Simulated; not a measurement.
# O4CaGeLi2, PBE: a self-consistent calculation at fixed positions

Program: an electronic-structure code (development build), plane waves with its own PAW datasets. The cell is strained, with displaced atoms. It was generated, and needn't be a real material.

## Input

Lengths are in Å, energies in eV and positions fractional. Keys for the starting density, mixing and convergence are left out.

```yaml
crystal:
  lattice:
    - [-2.661919, 2.666953, 3.329867]
    - [2.550793, -2.634074, 3.217611]
    - [2.588774, 2.560928, -3.304236]
  atoms:
    - { symbol: O, position: [0.353041, 0.349984, 0.397609] }
    - { symbol: O, position: [0.648452, 0.054726, 0.013521] }
    - { symbol: O, position: [0.946171, 0.943788, 0.584424] }
    - { symbol: O, position: [0.048841, 0.653056, 0.990458] }
    - { symbol: Ca, position: [0.501297, 0.496302, 0.998621] }
    - { symbol: Ge, position: [0.99824, 0.989958, 0.992655] }
    - { symbol: Li, position: [0.754367, 0.248417, 0.504983] }
    - { symbol: Li, position: [0.255347, 0.764158, 0.512061] }
kpoints:
  mp_grid: { grid: [5, 5, 5], shift: [0.5, 0.0, 0.0] }
magnetization:
  spin_polarized: false
scf:
  occupations: { method: fermi_dirac }
  lower_state_search: "off"
hamiltonian:
  pseudopotentials: { kind: paw }
  xc: pbe
basis:
  ecutwfc: 420
```

## Result

- Free energy: -8798.8179 eV per cell, -1099.8522 eV per atom (its zero depends on the PAW datasets)
- Energy extrapolated to zero smearing: -8798.8179 eV per cell
- Valence electrons: 54
- k-points at the start of the run: 63
- Spin: not polarised

Electrons near each atom are the smooth valence density's integral over a sphere (radii in Å: O 0.95, Ca 1.40, Ge 1.40, Li 1.40). The spheres may overlap, only waves up to 11 Å⁻¹ are summed, and the values aren't ionic charges.

| Atom | Electrons |
|---|---|
| O 1 | 5.75 |
| O 2 | 5.71 |
| O 3 | 5.74 |
| O 4 | 5.81 |
| Ca 5 | 8.52 |
| Ge 6 | 14.88 |
| Li 7 | 3.83 |
| Li 8 | 3.59 |

Long-wave Fourier components of the smooth valence density, as the integral over the cell of the density times exp(-iG·r), in electrons:

| h k l | d, Å | Re | Im |
|---|---|---|---|
| 1 0 -1 | 4.108 | 6.95 | -0.78 |
| 1 0 0 | 4.102 | 7.64 | 0.38 |
| 0 1 -1 | 4.066 | 7.90 | 0.71 |
| 0 1 0 | 3.976 | 7.90 | 0.60 |
| 1 -1 0 | 3.715 | 14.8 | -1.23 |
| 0 0 1 | 3.613 | 14.4 | 0.15 |
| 1 1 -1 | 3.272 | 5.76 | 0.47 |
| 1 -1 1 | 2.613 | 4.06 | -0.74 |
| 1 -1 -1 | 2.568 | 3.37 | -0.66 |
| 2 0 -1 | 2.494 | 16.2 | -14.1 |
| 1 1 -2 | 2.446 | 16.6 | 13.2 |
| 0 2 -1 | 2.419 | 15.5 | -12.2 |
| 1 1 0 | 2.405 | 15.9 | 13.8 |
| 2 -1 0 | 2.233 | 1.62 | -6.55 |

This state isn't known to be the ground state.
